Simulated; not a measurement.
# Ge4Ca2Be4, PBE: a self-consistent calculation at fixed positions

Program: an electronic-structure code (development build), plane waves with its own PAW datasets. The cell is disordered. It was generated, and needn't be a real material.

## Input

Lengths are in Å, energies in eV and positions fractional. Keys for the starting density, mixing and convergence are left out.

```yaml
crystal:
  lattice:
    - [5.672587, 0.121975, -0.742005]
    - [-0.449875, 5.557753, 0.0685]
    - [0.632904, -0.702989, 5.369759]
  atoms:
    - { symbol: Ge, position: [0.436991, 0.387737, 0.319012] }
    - { symbol: Ge, position: [0.589557, 0.45597, 0.76465] }
    - { symbol: Ca, position: [0.287785, 0.010159, 0.930157] }
    - { symbol: Ca, position: [0.589981, 0.885285, 0.44245] }
    - { symbol: Be, position: [0.001065, 0.732384, 0.580965] }
    - { symbol: Be, position: [0.175985, 0.672061, 0.22539] }
    - { symbol: Ge, position: [0.151997, 0.467037, 0.818095] }
    - { symbol: Ge, position: [0.140409, 0.085668, 0.437957] }
    - { symbol: Be, position: [0.845085, 0.154065, 0.847707] }
    - { symbol: Be, position: [0.825951, 0.305114, 0.354909] }
kpoints:
  mp_grid: { grid: [3, 3, 4], shift: [0.0, 0.0, 0.0] }
magnetization:
  spin_polarized: false
scf:
  occupations: { method: fermi_dirac }
  lower_state_search: "off"
hamiltonian:
  pseudopotentials: { kind: paw }
  xc: pbe
basis:
  ecutwfc: 420
```

## Result

- Free energy: -21181.3438 eV per cell, -2118.1344 eV per atom (its zero depends on the PAW datasets)
- Energy extrapolated to zero smearing: -21181.2820 eV per cell
- Valence electrons: 84
- k-points at the start of the run: 19
- Spin: not polarised

Electrons near each atom are the smooth valence density's integral over a sphere (radii in Å: Ge 1.40, Ca 1.40, Be 1.31). The spheres may overlap, only waves up to 11 Å⁻¹ are summed, and the values aren't ionic charges.

| Atom | Electrons |
|---|---|
| Ge 1 | 13.17 |
| Ge 2 | 12.97 |
| Ca 3 | 8.71 |
| Ca 4 | 8.62 |
| Be 5 | 1.89 |
| Be 6 | 1.90 |
| Ge 7 | 13.11 |
| Ge 8 | 13.21 |
| Be 9 | 1.65 |
| Be 10 | 1.70 |

Long-wave Fourier components of the smooth valence density, as its integral over the cell times exp(-iG·r), in electrons:

| h k l | d, Å | Re | Im |
|---|---|---|---|
| 1 0 0 | 5.710 | -12.1 | -20.3 |
| 0 1 0 | 5.521 | -9.06 | -15.1 |
| 0 0 1 | 5.408 | -11.5 | 7.49 |
| 0 1 -1 | 4.135 | -7.49 | 16.1 |
| 1 -1 0 | 4.100 | 18.6 | -5.51 |
| 1 0 -1 | 3.973 | 4.35 | -7.86 |
| 1 0 1 | 3.882 | 1.25 | 1.45 |
| 1 1 0 | 3.850 | 2.52 | -3.08 |
| 0 1 1 | 3.639 | -10.1 | -12.0 |
| 1 -1 1 | 3.396 | -13.8 | -10.6 |
| 1 1 -1 | 3.303 | -4.30 | 4.31 |
| 1 -1 -1 | 3.151 | -12.1 | 5.83 |
| 1 1 1 | 2.993 | 1.24 | 2.77 |
| 2 0 0 | 2.855 | 2.88 | -21.9 |

This state isn't known to be the ground state.
